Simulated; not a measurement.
# MoSi2, r2SCAN with spin-orbit coupling: a self-consistent calculation at fixed positions

Program: an electronic-structure code (development build), plane waves with its own PAW datasets. The cell is a known structure type with other elements put in, then strained and with its atoms displaced. It was generated, and needn't be a real material.

## Input

Lengths are in Å, energies in eV and positions fractional. Keys for the starting density, mixing and convergence are left out.

```yaml
crystal:
  lattice:
    - [-0.017993, 0.064133, 3.932053]
    - [2.766932, 0.025767, -0.01263]
    - [1.431086, 4.113764, -1.904867]
  atoms:
    - { symbol: Mo, position: [0.990837, 0.92939, 0.994775] }
    - { symbol: Si, position: [0.369851, 0.598762, 0.717513] }
    - { symbol: Si, position: [0.669114, 0.408522, 0.266881] }
kpoints:
  mp_grid: { grid: [5, 7, 4], shift: [0.5, 0.0, 0.0] }
magnetization:
  noncollinear: true
  spin_orbit: true
scf:
  occupations: { method: fermi_dirac }
hamiltonian:
  pseudopotentials: { kind: paw_fr }
  xc: r2scan
basis:
  ecutwfc: 500
```

## Result

- Free energy: -6238.7952 eV per cell, -2079.5984 eV per atom (its zero depends on the PAW datasets)
- Energy extrapolated to zero smearing: -6238.7685 eV per cell
- Valence electrons: 22
- k-points at the start of the run: 71
- Spin: spinor wavefunctions, with every site's spin moment under 0.01 μB

Electrons near each atom are the smooth valence density's integral over a sphere (radii in Å: Mo 1.40, Si 1.40). The spheres may overlap, only waves up to 11 Å⁻¹ are summed, and the values aren't ionic charges.

| Atom | Electrons |
|---|---|
| Mo 1 | 12.93 |
| Si 2 | 3.57 |
| Si 3 | 3.69 |

Long-wave Fourier components of the smooth valence density, as its integral over the cell times exp(-iG·r), in electrons:

| h k l | d, Å | Re | Im |
|---|---|---|---|
| 0 0 1 | 4.131 | 9.47 | 0.29 |
| 1 0 0 | 3.595 | 7.22 | 0.79 |
| 1 0 -1 | 3.505 | 6.77 | 0.63 |
| 0 1 1 | 2.638 | 5.30 | 3.11 |
| 0 1 0 | 2.608 | 4.81 | 2.91 |
| 1 0 1 | 2.291 | 5.86 | 0.47 |
| 1 -1 -1 | 2.272 | 5.44 | -2.23 |
| 1 1 0 | 2.252 | 5.02 | 2.46 |
| 1 0 -2 | 2.221 | 5.34 | -0.09 |
| 0 0 2 | 2.065 | 4.46 | 0.28 |
| 1 1 1 | 2.006 | 3.73 | 2.20 |
| 1 -1 0 | 1.994 | 4.03 | -1.62 |
| 1 -1 -2 | 1.988 | 3.89 | -1.84 |
| 0 1 2 | 1.970 | 3.63 | 2.05 |

This state isn't known to be the ground state.
